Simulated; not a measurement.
# Bi2O2Br2SrTl, PBEsol: a self-consistent calculation at fixed positions

Program: an electronic-structure code (development build), plane waves with its own PAW datasets. The cell is a stack of two films. It was generated, and needn't be a real material.

## Input

Lengths are in Å, energies in eV and positions fractional. Keys for the starting density, mixing and convergence are left out.

```yaml
crystal:
  lattice:
    - [4.000808, -0.070671, -0.034019]
    - [0.070671, -3.909248, 0.024067]
    - [-0.110939, -0.078482, 12.854456]
  atoms:
    - { symbol: Bi, position: [0.481183, 0.656891, 0.049836] }
    - { symbol: Bi, position: [0.99683, 0.240061, 0.482365] }
    - { symbol: O, position: [0.909731, 0.679882, 0.578957] }
    - { symbol: O, position: [0.468299, 0.247292, 0.53987] }
    - { symbol: Br, position: [0.451261, 0.591496, 0.330059] }
    - { symbol: Br, position: [0.888116, 0.185994, 0.1719] }
    - { symbol: Sr, position: [0.820403, 0.171675, 0.733283] }
    - { symbol: Tl, position: [0.217394, 0.665378, 0.871748] }
kpoints:
  mp_grid: { grid: [5, 5, 2], shift: [0.0, 0.5, 0.5] }
magnetization:
  spin_polarized: false
scf:
  occupations: { method: fermi_dirac }
  lower_state_search: "off"
hamiltonian:
  pseudopotentials: { kind: paw }
  xc: pbesol
basis:
  ecutwfc: 420
```

## Result

- Free energy: -45864.3432 eV per cell, -5733.0429 eV per atom (its zero depends on the PAW datasets)
- Energy extrapolated to zero smearing: -45864.2467 eV per cell
- Valence electrons: 79
- k-points at the start of the run: 25
- Spin: not polarised

Electrons near each atom are the smooth valence density's integral over a sphere (radii in Å: Bi 1.40, O 0.95, Br 1.40, Sr 1.40, Tl 1.40). The spheres may overlap, only waves up to 11 Å⁻¹ are summed, and the values aren't ionic charges.

| Atom | Electrons |
|---|---|
| Bi 1 | 12.78 |
| Bi 2 | 12.86 |
| O 3 | 5.50 |
| O 4 | 5.60 |
| Br 5 | 6.01 |
| Br 6 | 5.95 |
| Sr 7 | 8.03 |
| Tl 8 | 11.52 |

Long-wave Fourier components of the smooth valence density, as its integral over the cell times exp(-iG·r), in electrons:

| h k l | d, Å | Re | Im |
|---|---|---|---|
| 0 0 1 | 12.852 | -4.06 | 4.87 |
| 0 0 2 | 6.426 | 16.1 | -2.63 |
| 0 0 3 | 4.284 | -12.8 | -2.12 |
| 1 0 0 | 3.998 | 2.78 | -1.03 |
| 0 1 0 | 3.907 | -10.4 | -1.18 |
| 1 0 -1 | 3.837 | -14.0 | -14.5 |
| 1 0 1 | 3.799 | -12.6 | -0.06 |
| 0 1 1 | 3.752 | -5.84 | 22.4 |
| 0 1 -1 | 3.725 | -3.63 | 18.9 |
| 1 0 -2 | 3.422 | -15.0 | -7.16 |
| 1 0 2 | 3.369 | 9.86 | -2.92 |
| 0 1 2 | 3.357 | -9.96 | -2.78 |
| 0 1 -2 | 3.320 | -1.67 | 3.74 |
| 0 0 4 | 3.213 | 5.26 | -11.2 |

This state isn't known to be the ground state.
